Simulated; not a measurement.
# MgRh6As4, PBEsol +U: a self-consistent calculation at fixed positions

Program: an electronic-structure code (development build), plane waves with its own PAW datasets. The cell is a crystal's, with a point defect. It was generated, and needn't be a real material.

## Input

Lengths are in Å, energies in eV and positions fractional. Keys for the starting density, mixing and convergence are left out.

```yaml
crystal:
  lattice:
    - [3.734548, 6.320536, 0.057622]
    - [-3.654695, 6.274433, -0.056834]
    - [0.056858, 0.000226, 3.579107]
  atoms:
    - { symbol: Mg, position: [0.004257, 0.007932, 0.002565] }
    - { symbol: Rh, position: [0.53817, 0.925557, 0.007857] }
    - { symbol: Rh, position: [0.936372, 0.531798, 0.993423] }
    - { symbol: As, position: [0.533598, 0.538798, 0.022795] }
    - { symbol: Rh, position: [0.190925, 0.625748, 0.487735] }
    - { symbol: Rh, position: [0.611119, 0.201881, 0.506654] }
    - { symbol: Rh, position: [0.193623, 0.195214, 0.502235] }
    - { symbol: As, position: [0.329982, 0.33934, 0.000958] }
    - { symbol: As, position: [0.812347, 0.370757, 0.499021] }
    - { symbol: As, position: [0.373017, 0.808581, 0.499836] }
    - { symbol: Rh, position: [0.801809, 0.814097, 0.498355] }
kpoints:
  mp_grid: { grid: [3, 3, 5], shift: [0.0, 0.0, 0.5] }
magnetization:
  spin_polarized: false
scf:
  occupations: { method: fermi_dirac }
  lower_state_search: "off"
hamiltonian:
  pseudopotentials: { kind: paw }
  xc: pbesol
  hubbard:
    projectors: all-electron-ortho-atomic
    sites: [{ species: Rh, l: d, u_eff: 2.17 }]
basis:
  ecutwfc: 420
```

## Result

- Free energy: -59188.0409 eV per cell, -5380.7310 eV per atom (its zero depends on the PAW datasets)
- Energy extrapolated to zero smearing: -59187.9098 eV per cell
- Valence electrons: 172
- k-points at the start of the run: 23
- Spin: not polarised

Electrons near each atom are the smooth valence density's integral over a sphere (radii in Å: Mg 1.40, Rh 1.40, As 1.40). The spheres may overlap, only waves up to 11 Å⁻¹ are summed, and the values aren't ionic charges.

| Atom | Electrons |
|---|---|
| Mg 1 | 8.86 |
| Rh 2 | 16.52 |
| Rh 3 | 16.50 |
| As 4 | 14.33 |
| Rh 5 | 16.57 |
| Rh 6 | 16.55 |
| Rh 7 | 16.50 |
| As 8 | 14.52 |
| As 9 | 14.53 |
| As 10 | 14.60 |
| Rh 11 | 16.62 |

Eigenvalues of the Hubbard occupation matrices (for one spin):

- Rh 2 4d: 0.76 0.83 0.84 0.86 0.92
- Rh 3 4d: 0.77 0.82 0.84 0.86 0.93
- Rh 5 4d: 0.78 0.83 0.85 0.88 0.92
- Rh 6 4d: 0.78 0.82 0.86 0.88 0.92
- Rh 7 4d: 0.80 0.83 0.85 0.88 0.91
- Rh 11 4d: 0.74 0.77 0.87 0.87 0.92

Long-wave Fourier components of the smooth valence density, as its integral over the cell times exp(-iG·r), in electrons:

| h k l | d, Å | Re | Im |
|---|---|---|---|
| 1 0 0 | 6.407 | -11.6 | -1.11 |
| 0 1 0 | 6.337 | -12.0 | 0.06 |
| 1 1 0 | 6.297 | -15.1 | 2.47 |
| 1 -1 0 | 3.693 | -7.51 | 1.98 |
| 2 1 0 | 3.670 | -7.39 | -3.09 |
| 1 2 0 | 3.630 | -7.45 | -2.38 |
| 0 0 1 | 3.578 | -16.9 | -2.33 |
| 2 0 0 | 3.203 | -2.57 | 5.45 |
| 0 2 0 | 3.168 | -5.23 | 9.05 |
| 1 0 1 | 3.160 | -8.59 | 2.52 |
| 0 1 -1 | 3.152 | -11.2 | 0.30 |
| 2 2 0 | 3.149 | 2.47 | -7.82 |
| 1 1 -1 | 3.111 | -10.7 | -1.00 |
| 1 1 1 | 3.111 | -11.1 | -4.10 |

This state isn't known to be the ground state.
